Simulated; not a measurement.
# Ni2O8W2Al, a composed functional: a self-consistent calculation at fixed positions

Program: an electronic-structure code (development build), plane waves with its own PAW datasets. The cell is a crystal's, with a point defect. It was generated, and needn't be a real material.

## Input

Lengths are in Å, energies in eV and positions fractional. Keys for the starting density, mixing and convergence are left out.

```yaml
crystal:
  lattice:
    - [4.891288, 0.055687, -0.012523]
    - [0.068539, 6.023373, -0.004406]
    - [-0.016093, -0.00385, 5.226503]
  atoms:
    - { symbol: Ni, position: [0.500156, 0.654237, 0.258237] }
    - { symbol: Ni, position: [0.538164, 0.323502, 0.744945] }
    - { symbol: O, position: [0.210348, 0.09675, 0.891285] }
    - { symbol: O, position: [0.767679, 0.109901, 0.576315] }
    - { symbol: O, position: [0.784823, 0.902724, 0.099698] }
    - { symbol: O, position: [0.199173, 0.889593, 0.437019] }
    - { symbol: O, position: [0.272342, 0.39218, 0.360282] }
    - { symbol: O, position: [0.727667, 0.368896, 0.108906] }
    - { symbol: O, position: [0.721269, 0.617395, 0.594658] }
    - { symbol: O, position: [0.267219, 0.624989, 0.892634] }
    - { symbol: W, position: [0.99132, 0.178613, 0.261655] }
    - { symbol: W, position: [0.974239, 0.83036, 0.723551] }
    - { symbol: Al, position: [0.986169, 0.656293, 0.292054] }
kpoints:
  mp_grid: { grid: [4, 3, 4], shift: [0.0, 0.5, 0.0] }
magnetization:
  spin_polarized: false
scf:
  occupations: { method: fermi_dirac }
  lower_state_search: "off"
hamiltonian:
  pseudopotentials: { kind: paw }
  xc: { exchange: { slater: 0.45, rpbe: 0.55 }, correlation: pbe }
basis:
  ecutwfc: 420
```

## Result

- Free energy: -37067.1495 eV per cell, -2851.3192 eV per atom (its zero depends on the PAW datasets)
- Energy extrapolated to zero smearing: -37067.0097 eV per cell
- Valence electrons: 115
- k-points at the start of the run: 26
- Spin: not polarised

Electrons near each atom are the smooth valence density's integral over a sphere (radii in Å: Ni 1.38, O 0.95, W 1.40, Al 1.40). The spheres may overlap, only waves up to 11 Å⁻¹ are summed, and the values aren't ionic charges.

| Atom | Electrons |
|---|---|
| Ni 1 | 17.68 |
| Ni 2 | 17.39 |
| O 3 | 5.51 |
| O 4 | 5.68 |
| O 5 | 5.63 |
| O 6 | 5.76 |
| O 7 | 5.62 |
| O 8 | 5.64 |
| O 9 | 5.67 |
| O 10 | 5.51 |
| W 11 | 12.71 |
| W 12 | 12.89 |
| Al 13 | 2.84 |

Long-wave Fourier components of the smooth valence density, as its integral over the cell times exp(-iG·r), in electrons:

| h k l | d, Å | Re | Im |
|---|---|---|---|
| 0 1 0 | 6.022 | -5.67 | 0.20 |
| 0 0 1 | 5.226 | -4.96 | -2.07 |
| 1 0 0 | 4.890 | -7.45 | 6.28 |
| 0 1 -1 | 3.950 | -8.37 | -6.22 |
| 0 1 1 | 3.945 | 7.45 | 2.04 |
| 1 1 0 | 3.839 | 31.7 | 1.48 |
| 1 -1 0 | 3.755 | 24.2 | -1.70 |
| 1 0 -1 | 3.581 | 1.75 | -0.82 |
| 1 0 1 | 3.561 | -3.58 | -1.75 |
| 1 1 -1 | 3.102 | 29.0 | -0.82 |
| 1 1 1 | 3.086 | -31.4 | 0.37 |
| 1 -1 -1 | 3.054 | -38.1 | 5.18 |
| 1 -1 1 | 3.044 | 34.4 | -2.30 |
| 0 2 0 | 3.011 | -15.9 | -1.79 |

This state isn't known to be the ground state.
